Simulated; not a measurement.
# As3BGd, LDA with spin-orbit coupling: a self-consistent calculation at fixed positions

Program: an electronic-structure code (development build), plane waves with its own PAW datasets. The cell is a known structure type with other elements put in, then strained and with its atoms displaced. It was generated, and needn't be a real material.

## Input

Lengths are in Å, energies in eV and positions fractional. Keys for the starting density, mixing and convergence are left out.

```yaml
crystal:
  lattice:
    - [4.552723, 0.009944, -0.026069]
    - [0.009944, 4.578552, 0.025627]
    - [-0.026069, 0.025627, 4.613472]
  atoms:
    - { symbol: As, position: [0.006696, 0.506636, 0.498891] }
    - { symbol: As, position: [0.496388, 0.998272, 0.489777] }
    - { symbol: As, position: [0.49895, 0.500428, 0.002603] }
    - { symbol: B, position: [0.497617, 0.506789, 0.49749] }
    - { symbol: Gd, position: [0.996331, 0.002081, 0.995042], spin: 7, spin_axis: [-0.25351, -0.48587, -0.83646] }
kpoints:
  mp_grid: { grid: [4, 4, 4], shift: [0.0, 0.0, 0.0] }
magnetization:
  noncollinear: true
  spin_orbit: true
scf:
  occupations: { method: cold, width: 0.1441 }
hamiltonian:
  pseudopotentials: { kind: paw_fr }
  xc: lda
basis:
  ecutwfc: 420
```

## Result

- Free energy: -23607.5156 eV per cell, -4721.5031 eV per atom (its zero depends on the PAW datasets)
- Energy extrapolated to zero smearing: -23607.5145 eV per cell
- Valence electrons: 66
- k-points at the start of the run: 64
- Spin: spinor wavefunctions
- Total spin moment of the cell: about (3.6, -3.4, -4.7) μB

Electrons near each atom are the smooth valence density's integral over a sphere (radii in Å: As 1.40, B 1.15, Gd 1.40). The spheres may overlap, only waves up to 11 Å⁻¹ are summed, and the values aren't ionic charges. The spin moments are the program's own, under a smooth weight round each atom that overlaps its neighbours', so an atom can show some of a neighbour's spin and they needn't add up to the total.

| Atom | Electrons | Spin moment (x, y, z), μB |
|---|---|---|
| As 1 | 14.00 | 0.00, 0.00, 0.00 |
| As 2 | 13.99 | 0.00, 0.00, 0.00 |
| As 3 | 13.99 | 0.00, 0.00, 0.00 |
| B 4 | 2.73 | 0.00, 0.00, 0.00 |
| Gd 5 | 15.64 | 3.45, -3.19, -4.48 |

Long-wave Fourier components of the smooth valence density, as its integral over the cell times exp(-iG·r), in electrons:

| h k l | d, Å | Re | Im |
|---|---|---|---|
| 0 0 1 | 4.613 | -0.80 | -0.70 |
| 0 1 0 | 4.578 | -0.81 | 0.60 |
| 1 0 0 | 4.553 | -0.84 | -0.60 |
| 0 1 1 | 3.268 | 2.06 | -0.80 |
| 1 0 -1 | 3.259 | 2.03 | -0.25 |
| 1 1 0 | 3.235 | 2.03 | 0.64 |
| 0 1 -1 | 3.232 | 1.96 | -0.66 |
| 1 0 1 | 3.222 | 1.91 | 2.02 |
| 1 -1 0 | 3.221 | 1.96 | 0.46 |
| 1 -1 -1 | 2.661 | 35.8 | -0.32 |
| 1 1 -1 | 2.649 | 35.6 | -1.07 |
| 1 1 1 | 2.649 | 35.6 | 0.47 |
| 1 -1 1 | 2.621 | 35.3 | 1.21 |
| 0 0 2 | 2.307 | 33.2 | 1.42 |

This state isn't known to be the ground state.
